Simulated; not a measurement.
# AsAg2I4, r2SCAN: a self-consistent calculation at fixed positions

Program: an electronic-structure code (development build), plane waves with its own PAW datasets. The cell is a known structure type with other elements put in, then strained and with its atoms displaced. It was generated, and needn't be a real material.

## Input

Lengths are in Å, energies in eV and positions fractional. Keys for the starting density, mixing and convergence are left out.

```yaml
crystal:
  lattice:
    - [-0.061626, 6.414353, 0.12664]
    - [6.51236, -0.061626, 0.136295]
    - [3.089083, 3.049734, -6.331189]
  atoms:
    - { symbol: As, position: [0.006753, 0.003813, 0.993656] }
    - { symbol: Ag, position: [0.489481, 0.479104, 0.012614] }
    - { symbol: I, position: [0.366686, 0.402283, 0.738937] }
    - { symbol: I, position: [0.606192, 0.106818, 0.260347] }
    - { symbol: I, position: [0.884679, 0.874259, 0.745941] }
    - { symbol: I, position: [0.128663, 0.617963, 0.270162] }
    - { symbol: Ag, position: [0.75228, 0.247194, 0.484866] }
kpoints:
  mp_grid: { grid: [3, 3, 3], shift: [0.0, 0.5, 0.5] }
magnetization:
  spin_polarized: false
scf:
  occupations: { method: fermi_dirac }
  lower_state_search: "off"
hamiltonian:
  pseudopotentials: { kind: paw }
  xc: r2scan
basis:
  ecutwfc: 500
```

## Result

- Free energy: -50184.4444 eV per cell, -7169.2063 eV per atom (its zero depends on the PAW datasets)
- Energy extrapolated to zero smearing: -50184.3527 eV per cell
- Valence electrons: 121
- k-points at the start of the run: 14
- Spin: not polarised

Electrons near each atom are the smooth valence density's integral over a sphere (radii in Å: As 1.40, Ag 1.40, I 1.40). The spheres may overlap, only waves up to 11 Å⁻¹ are summed, and the values aren't ionic charges.

| Atom | Electrons |
|---|---|
| As 1 | 13.66 |
| Ag 2 | 17.99 |
| I 3 | 15.07 |
| I 4 | 15.10 |
| I 5 | 15.06 |
| I 6 | 15.07 |
| Ag 7 | 17.99 |

Long-wave Fourier components of the smooth valence density, as its integral over the cell times exp(-iG·r), in electrons:

| h k l | d, Å | Re | Im |
|---|---|---|---|
| 0 0 1 | 6.455 | 9.16 | -2.37 |
| 0 1 0 | 5.913 | -4.33 | -16.7 |
| 1 0 0 | 5.835 | -3.69 | 12.4 |
| 0 1 1 | 5.714 | -5.58 | 13.3 |
| 1 0 1 | 5.652 | -2.74 | -12.6 |
| 1 -1 0 | 4.614 | 11.7 | 2.18 |
| 1 1 1 | 4.521 | 11.9 | 1.88 |
| 1 1 0 | 3.808 | 39.2 | 49.8 |
| 1 -1 1 | 3.756 | 40.1 | 46.0 |
| 1 -1 -1 | 3.751 | 42.3 | -49.7 |
| 0 1 -1 | 3.662 | 0.15 | 12.1 |
| 1 0 -1 | 3.640 | -4.50 | -18.1 |
| 1 1 2 | 3.606 | 37.8 | -42.6 |
| 0 1 2 | 3.521 | -1.18 | -14.7 |

This state isn't known to be the ground state.
